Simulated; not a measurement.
# Si2Ag2Sr, PBE: a self-consistent calculation at fixed positions

Program: an electronic-structure code (development build), plane waves with its own PAW datasets. The cell matches entry 7209362 of the Crystallography Open Database, at 1.012 times its volume per atom.

## Input

Lengths are in Å, energies in eV and positions fractional. Keys for the starting density, mixing and convergence are left out.

```yaml
crystal:
  lattice:
    - [0.0, 4.396744, 0.0]
    - [4.396744, 0.0, 0.0]
    - [2.198372, 2.198372, -5.260031]
  atoms:
    - { symbol: Si, position: [0.389, 0.389, 0.222] }
    - { symbol: Si, position: [0.611, 0.611, 0.778] }
    - { symbol: Ag, position: [0.75, 0.25, 0.5] }
    - { symbol: Ag, position: [0.25, 0.75, 0.5] }
    - { symbol: Sr, position: [0.0, 0.0, 0.0] }
kpoints:
  mp_grid: { grid: [5, 5, 4], shift: [0.5, 0.5, 0.5] }
magnetization:
  spin_polarized: false
scf:
  occupations: { method: fermi_dirac, width: 0.0243 }
  lower_state_search: "off"
hamiltonian:
  pseudopotentials: { kind: paw }
  xc: pbe
basis:
  ecutwfc: 420
```

## Result

- Free energy: -19998.4454 eV per cell, -3999.6891 eV per atom (its zero depends on the PAW datasets)
- Energy extrapolated to zero smearing: -19998.4425 eV per cell
- Valence electrons: 56
- k-points at the start of the run: 30
- Spin: not polarised

Electrons near each atom are the smooth valence density's integral over a sphere (radii in Å: Si 1.40, Ag 1.40, Sr 1.40). The spheres may overlap, only waves up to 11 Å⁻¹ are summed, and the values aren't ionic charges.

| Atom | Electrons |
|---|---|
| Si 1 | 3.37 |
| Si 2 | 3.37 |
| Ag 3 | 18.17 |
| Ag 4 | 18.17 |
| Sr 5 | 8.07 |

Long-wave Fourier components of the smooth valence density, as its integral over the cell times exp(-iG·r), in electrons:

| h k l | d, Å | Re | Im |
|---|---|---|---|
| 0 0 1 | 5.260 | -24.5 | 0.00 |
| 0 1 0 | 4.057 | 3.12 | 0.00 |
| 0 1 1 | 4.057 | 3.11 | 0.00 |
| 1 0 0 | 4.057 | 3.12 | 0.00 |
| 1 0 1 | 4.057 | 3.11 | 0.00 |
| 1 1 1 | 3.109 | -18.7 | 0.00 |
| 1 -1 0 | 3.109 | -18.7 | 0.00 |
| 0 1 2 | 2.741 | 4.84 | 0.00 |
| 0 1 -1 | 2.741 | 4.84 | 0.00 |
| 1 0 2 | 2.741 | 4.84 | 0.00 |
| 1 0 -1 | 2.741 | 4.84 | 0.00 |
| 1 1 0 | 2.676 | 27.2 | 0.00 |
| 1 1 2 | 2.676 | 27.2 | 0.00 |
| 1 -1 1 | 2.676 | 27.2 | 0.00 |

This state isn't known to be the ground state.
